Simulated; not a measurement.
# Ca4H4Sm4, PBE: a self-consistent calculation at fixed positions

Program: an electronic-structure code (development build), plane waves with its own PAW datasets. The cell is a known structure type with other elements put in, at an estimated volume. It was generated, and needn't be a real material.

## Input

Lengths are in Å, energies in eV and positions fractional. Keys for the starting density, mixing and convergence are left out.

```yaml
crystal:
  lattice:
    - [3.82642359, 0.0, 8.40384581]
    - [0.0, 3.82642359, 0.0]
    - [3.82642359, 0.0, -8.40384581]
  atoms:
    - { symbol: Ca, position: [0.08, 0.5, 0.92] }
    - { symbol: Ca, position: [0.58, 0.5, 0.42] }
    - { symbol: Ca, position: [0.17, 0.0, 0.33] }
    - { symbol: Ca, position: [0.67, 0.0, 0.83] }
    - { symbol: H, position: [0.0, 0.0, 0.0] }
    - { symbol: H, position: [0.5, 0.0, 0.5] }
    - { symbol: H, position: [0.25, 0.5, 0.25] }
    - { symbol: H, position: [0.75, 0.5, 0.75] }
    - { symbol: Sm, position: [0.3375, 0.5, 0.6625], spin: -4.0 }
    - { symbol: Sm, position: [0.8375, 0.5, 0.1625], spin: -4.0 }
    - { symbol: Sm, position: [0.4125, 0.0, 0.0875], spin: 4.0 }
    - { symbol: Sm, position: [0.9125, 0.0, 0.5875], spin: 4.0 }
kpoints:
  mp_grid: { grid: [3, 5, 3], shift: [0.0, 0.0, 0.0] }
magnetization:
  spin_polarized: true
scf:
  occupations: { method: gaussian, width: 0.2866 }
  lower_state_search: "off"
hamiltonian:
  pseudopotentials: { kind: paw }
  xc: pbe
basis:
  ecutwfc: 420
```

## Result

- Free energy: -40305.8608 eV per cell, -3358.8217 eV per atom (its zero depends on the PAW datasets)
- Valence electrons: 108
- Spin: collinear
- Total spin moment of the cell: about 0.0 μB

Electrons near each atom are the smooth valence density's integral over a sphere (radii in Å: Ca 1.40, H 0.66, Sm 1.40). The spheres may overlap, only waves up to 11 Å⁻¹ are summed, and the values aren't ionic charges. The spin moments are the program's own, from other spheres that don't overlap.

| Atom | Electrons | Spin moment, μB |
|---|---|---|
| Ca 1 | 8.68 | 0.09 |
| Ca 2 | 8.68 | 0.09 |
| Ca 3 | 8.68 | -0.09 |
| Ca 4 | 8.68 | -0.09 |
| H 5 | 0.63 | 0.00 |
| H 6 | 0.63 | 0.00 |
| H 7 | 0.63 | 0.00 |
| H 8 | 0.63 | 0.00 |
| Sm 9 | 13.89 | -5.91 |
| Sm 10 | 13.89 | -5.91 |
| Sm 11 | 13.89 | 5.91 |
| Sm 12 | 13.89 | 5.91 |

Long-wave Fourier components of the smooth valence density, as its integral over the cell times exp(-iG·r), in electrons:

| h k l | d, Å | Re | Im |
|---|---|---|---|
| 1 0 -1 | 8.404 | -3.15 | 0.00 |
| 2 0 -2 | 4.202 | -35.2 | 0.00 |
| 0 0 2 | 3.482 | 0.00 | -14.1 |
| 1 1 -1 | 3.482 | 0.00 | -14.0 |
| 1 -1 -1 | 3.482 | 0.00 | -14.0 |
| 2 0 0 | 3.482 | 0.00 | 14.1 |
| 1 0 -3 | 2.829 | 0.00 | -45.9 |
| 2 1 -2 | 2.829 | 0.00 | 45.9 |
| 2 -1 -2 | 2.829 | 0.00 | 45.9 |
| 3 0 -1 | 2.829 | 0.00 | -45.9 |
| 3 0 -3 | 2.801 | 14.4 | 0.00 |
| 1 1 1 | 2.706 | -49.2 | 0.00 |
| 1 -1 1 | 2.706 | -49.2 | 0.00 |
| 0 1 2 | 2.575 | 5.64 | 0.00 |

This state isn't known to be the ground state. An open f shell has many self-consistent states, and a run often ends in a higher one.
